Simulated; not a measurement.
# Ba7F16, PBE: a self-consistent calculation at fixed positions

Program: an electronic-structure code (development build), plane waves with its own PAW datasets. The cell is a crystal's, with a point defect. It was generated, and needn't be a real material.

## Input

Lengths are in Å, energies in eV and positions fractional. Keys for the starting density, mixing and convergence are left out.

```yaml
crystal:
  lattice:
    - [0.0, 6.25117043, 6.25117043]
    - [6.25117043, 0.0, 6.25117043]
    - [6.25117043, 6.25117043, 0.0]
  atoms:
    - { symbol: Ba, position: [0.0, 0.0, 0.5] }
    - { symbol: Ba, position: [0.0, 0.5, 0.0] }
    - { symbol: Ba, position: [0.0, 0.5, 0.5] }
    - { symbol: Ba, position: [0.5, 0.0, 0.0] }
    - { symbol: Ba, position: [0.5, 0.0, 0.5] }
    - { symbol: Ba, position: [0.5, 0.5, 0.0] }
    - { symbol: Ba, position: [0.5, 0.5, 0.5] }
    - { symbol: F, position: [0.125, 0.125, 0.125], spin: 0.125 }
    - { symbol: F, position: [0.125, 0.125, 0.625], spin: 0.125 }
    - { symbol: F, position: [0.125, 0.625, 0.125], spin: 0.125 }
    - { symbol: F, position: [0.125, 0.625, 0.625] }
    - { symbol: F, position: [0.625, 0.125, 0.125], spin: 0.125 }
    - { symbol: F, position: [0.625, 0.125, 0.625] }
    - { symbol: F, position: [0.625, 0.625, 0.125] }
    - { symbol: F, position: [0.625, 0.625, 0.625] }
    - { symbol: F, position: [0.375, 0.375, 0.375] }
    - { symbol: F, position: [0.375, 0.375, 0.875] }
    - { symbol: F, position: [0.375, 0.875, 0.375] }
    - { symbol: F, position: [0.375, 0.875, 0.875], spin: 0.125 }
    - { symbol: F, position: [0.875, 0.375, 0.375] }
    - { symbol: F, position: [0.875, 0.375, 0.875], spin: 0.125 }
    - { symbol: F, position: [0.875, 0.875, 0.375], spin: 0.125 }
    - { symbol: F, position: [0.875, 0.875, 0.875], spin: 0.125 }
kpoints:
  mp_grid: { grid: [3, 3, 3], shift: [0.0, 0.0, 0.0] }
magnetization:
  spin_polarized: true
scf:
  occupations: { method: fermi_dirac }
hamiltonian:
  pseudopotentials: { kind: paw }
  xc: pbe
basis:
  ecutwfc: 420
total_charge: -1
```

## Result

- Free energy: -54614.2490 eV per cell, -2374.5326 eV per atom (its zero depends on the PAW datasets)
- Energy extrapolated to zero smearing: -54614.0610 eV per cell
- Valence electrons: 183
- k-points at the start of the run: 4
- Spin: collinear, with every site's spin moment under 0.01 μB

Electrons near each atom are the smooth valence density's integral over a sphere (radii in Å: Ba 1.40, F 0.96). The spheres may overlap, only waves up to 11 Å⁻¹ are summed, and the values aren't ionic charges.

| Atom | Electrons |
|---|---|
| Ba 1 | 7.36 |
| Ba 2 | 7.36 |
| Ba 3 | 7.36 |
| Ba 4 | 7.36 |
| Ba 5 | 7.36 |
| Ba 6 | 7.36 |
| Ba 7 | 7.36 |
| F 8 | 6.64 |
| F 9 | 6.64 |
| F 10 | 6.64 |
| F 11 | 6.70 |
| F 12 | 6.64 |
| F 13 | 6.70 |
| F 14 | 6.70 |
| F 15 | 6.70 |
| F 16 | 6.70 |
| F 17 | 6.70 |
| F 18 | 6.70 |
| F 19 | 6.64 |
| F 20 | 6.70 |
| F 21 | 6.64 |
| F 22 | 6.64 |
| F 23 | 6.64 |

Long-wave Fourier components of the smooth valence density, as its integral over the cell times exp(-iG·r), in electrons:

| h k l | d, Å | Re | Im |
|---|---|---|---|
| 0 1 0 | 7.218 | -7.70 | 0.00 |
| 1 0 0 | 7.218 | -7.70 | 0.00 |
| 0 0 1 | 7.218 | -7.70 | 0.00 |
| 1 1 1 | 7.218 | -7.70 | 0.00 |
| 0 1 1 | 6.251 | -7.23 | 0.00 |
| 1 0 1 | 6.251 | -7.23 | 0.00 |
| 1 1 0 | 6.251 | -7.23 | 0.00 |
| 1 -1 0 | 4.420 | -5.69 | 0.00 |
| 0 1 -1 | 4.420 | -5.69 | 0.00 |
| 1 0 -1 | 4.420 | -5.69 | 0.00 |
| 1 2 1 | 4.420 | -5.69 | 0.00 |
| 2 1 1 | 4.420 | -5.69 | 0.00 |
| 1 1 2 | 4.420 | -5.69 | 0.00 |
| 1 -1 1 | 3.770 | -4.79 | 0.00 |

This state isn't known to be the ground state.
